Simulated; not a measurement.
# Hg2P2O8Li2, PBE: a self-consistent calculation at fixed positions

Program: an electronic-structure code (development build), plane waves with its own PAW datasets. The cell is strained, with displaced atoms. It was generated, and needn't be a real material.

## Input

Lengths are in Å, energies in eV and positions fractional. Keys for the starting density, mixing and convergence are left out.

```yaml
crystal:
  lattice:
    - [4.578754, 0.144467, -0.055697]
    - [0.144467, 4.487795, 0.095247]
    - [-0.0976, 0.166903, 8.137105]
  atoms:
    - { symbol: Hg, position: [0.495093, 0.020675, 0.152354] }
    - { symbol: Hg, position: [0.013378, 0.495027, 0.844684] }
    - { symbol: P, position: [0.002386, 0.500408, 0.26449] }
    - { symbol: P, position: [0.498602, 0.99724, 0.751353] }
    - { symbol: O, position: [0.186776, 0.322116, 0.144327] }
    - { symbol: O, position: [0.311716, 0.801337, 0.878132] }
    - { symbol: O, position: [0.817399, 0.691046, 0.14535] }
    - { symbol: O, position: [0.671267, 0.191638, 0.859972] }
    - { symbol: O, position: [0.194337, 0.707492, 0.373988] }
    - { symbol: O, position: [0.699553, 0.820753, 0.626916] }
    - { symbol: O, position: [0.805143, 0.308093, 0.368855] }
    - { symbol: O, position: [0.308981, 0.220857, 0.620801] }
    - { symbol: Li, position: [0.510054, 0.494526, 0.497798] }
    - { symbol: Li, position: [0.99393, 0.998946, 0.486139] }
kpoints:
  mp_grid: { grid: [4, 4, 3], shift: [0.5, 0.5, 0.0] }
magnetization:
  spin_polarized: false
scf:
  occupations: { method: fermi_dirac }
  lower_state_search: "off"
hamiltonian:
  pseudopotentials: { kind: paw }
  xc: pbe
basis:
  ecutwfc: 420
```

## Result

- Free energy: -34090.5560 eV per cell, -2435.0397 eV per atom (its zero depends on the PAW datasets)
- Energy extrapolated to zero smearing: -34090.5560 eV per cell
- Valence electrons: 104
- k-points at the start of the run: 24
- Spin: not polarised

Electrons near each atom are the smooth valence density's integral over a sphere (radii in Å: Hg 1.40, P 1.39, O 0.95, Li 1.40). The spheres may overlap, only waves up to 11 Å⁻¹ are summed, and the values aren't ionic charges.

| Atom | Electrons |
|---|---|
| Hg 1 | 18.81 |
| Hg 2 | 18.54 |
| P 3 | 9.91 |
| P 4 | 8.88 |
| O 5 | 5.99 |
| O 6 | 5.81 |
| O 7 | 5.99 |
| O 8 | 5.91 |
| O 9 | 5.85 |
| O 10 | 5.82 |
| O 11 | 5.92 |
| O 12 | 5.79 |
| Li 13 | 3.84 |
| Li 14 | 3.97 |

Long-wave Fourier components of the smooth valence density, as its integral over the cell times exp(-iG·r), in electrons:

| h k l | d, Å | Re | Im |
|---|---|---|---|
| 0 0 1 | 8.130 | 13.9 | -0.98 |
| 1 0 0 | 4.571 | -0.27 | -1.84 |
| 0 1 0 | 4.478 | -0.86 | -2.56 |
| 0 0 2 | 4.065 | -15.0 | 0.94 |
| 1 0 -1 | 4.029 | -1.27 | -9.63 |
| 0 1 1 | 3.995 | -0.31 | -9.97 |
| 1 0 1 | 3.940 | -0.53 | 6.45 |
| 0 1 -1 | 3.853 | 0.73 | 8.78 |
| 1 1 0 | 3.307 | -31.0 | 4.25 |
| 1 -1 0 | 3.100 | -29.6 | -0.53 |
| 1 0 -2 | 3.078 | -2.10 | -23.9 |
| 1 1 1 | 3.077 | -18.9 | 0.35 |
| 0 1 2 | 3.076 | -0.46 | -21.2 |
| 1 1 -1 | 3.050 | -16.7 | 0.83 |

This state isn't known to be the ground state.
